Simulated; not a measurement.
# O8Be6Sr2, PBE: a self-consistent calculation at fixed positions

Program: an electronic-structure code (development build), plane waves with its own PAW datasets. The cell matches entry 2106976 of the Crystallography Open Database, at 1.006 times its volume per atom.

## Input

Lengths are in Å, energies in eV and positions fractional. Keys for the starting density, mixing and convergence are left out.

```yaml
crystal:
  lattice:
    - [4.605354, 0.0, 0.0]
    - [-2.302677, 3.988354, 0.0]
    - [0.0, 0.0, 8.947979]
  atoms:
    - { symbol: O, position: [0.66667, 0.33333, 0.25] }
    - { symbol: O, position: [0.33333, 0.66667, 0.75] }
    - { symbol: Be, position: [0.0, 0.0, 0.0] }
    - { symbol: Be, position: [0.0, 0.0, 0.5] }
    - { symbol: O, position: [0.66629, 0.0, 0.0] }
    - { symbol: O, position: [0.33371, 0.33371, 0.5] }
    - { symbol: O, position: [0.0, 0.66629, 0.0] }
    - { symbol: O, position: [0.66629, 0.0, 0.5] }
    - { symbol: O, position: [0.33371, 0.33371, 0.0] }
    - { symbol: O, position: [0.0, 0.66629, 0.5] }
    - { symbol: Sr, position: [0.33333, 0.66667, 0.25] }
    - { symbol: Sr, position: [0.66667, 0.33333, 0.75] }
    - { symbol: Be, position: [0.33333, 0.66667, 0.57075] }
    - { symbol: Be, position: [0.33334, 0.66667, 0.92925] }
    - { symbol: Be, position: [0.66667, 0.33333, 0.07075] }
    - { symbol: Be, position: [0.66667, 0.33334, 0.42925] }
kpoints:
  mp_grid: { grid: [5, 5, 2], shift: [0.0, 0.0, 0.5] }
magnetization:
  spin_polarized: false
scf:
  occupations: { method: fermi_dirac }
  lower_state_search: "off"
hamiltonian:
  pseudopotentials: { kind: paw }
  xc: pbe
basis:
  ecutwfc: 420
```

## Result

- Free energy: -12208.7367 eV per cell, -763.0460 eV per atom (its zero depends on the PAW datasets)
- Energy extrapolated to zero smearing: -12208.7367 eV per cell
- Valence electrons: 80
- k-points at the start of the run: 5
- Spin: not polarised

Electrons near each atom are the smooth valence density's integral over a sphere (radii in Å: O 0.95, Be 1.31, Sr 1.40). The spheres may overlap, only waves up to 11 Å⁻¹ are summed, and the values aren't ionic charges.

| Atom | Electrons |
|---|---|
| O 1 | 5.80 |
| O 2 | 5.80 |
| Be 3 | 4.88 |
| Be 4 | 4.88 |
| O 5 | 5.89 |
| O 6 | 5.89 |
| O 7 | 5.89 |
| O 8 | 5.89 |
| O 9 | 5.89 |
| O 10 | 5.89 |
| Sr 11 | 8.07 |
| Sr 12 | 8.07 |
| Be 13 | 4.47 |
| Be 14 | 4.47 |
| Be 15 | 4.47 |
| Be 16 | 4.47 |

Long-wave Fourier components of the smooth valence density, as its integral over the cell times exp(-iG·r), in electrons:

| h k l | d, Å | Re | Im |
|---|---|---|---|
| 0 0 2 | 4.474 | 13.1 | 0.00 |
| 0 1 0 | 3.988 | -11.6 | 0.00 |
| 1 0 0 | 3.988 | -11.6 | 0.00 |
| 1 -1 0 | 3.988 | -11.6 | 0.00 |
| 1 0 1 | 3.643 | 0.13 | 0.00 |
| 1 0 -1 | 3.643 | -0.13 | 0.00 |
| 1 -1 1 | 3.643 | -0.13 | 0.00 |
| 1 -1 -1 | 3.643 | 0.13 | 0.00 |
| 0 1 1 | 3.643 | -0.13 | 0.00 |
| 0 1 -1 | 3.643 | 0.13 | 0.00 |
| 0 1 2 | 2.977 | 9.68 | 0.00 |
| 0 1 -2 | 2.977 | 9.68 | 0.00 |
| 1 0 2 | 2.977 | 9.68 | 0.00 |
| 1 0 -2 | 2.977 | 9.68 | 0.00 |

This state isn't known to be the ground state.
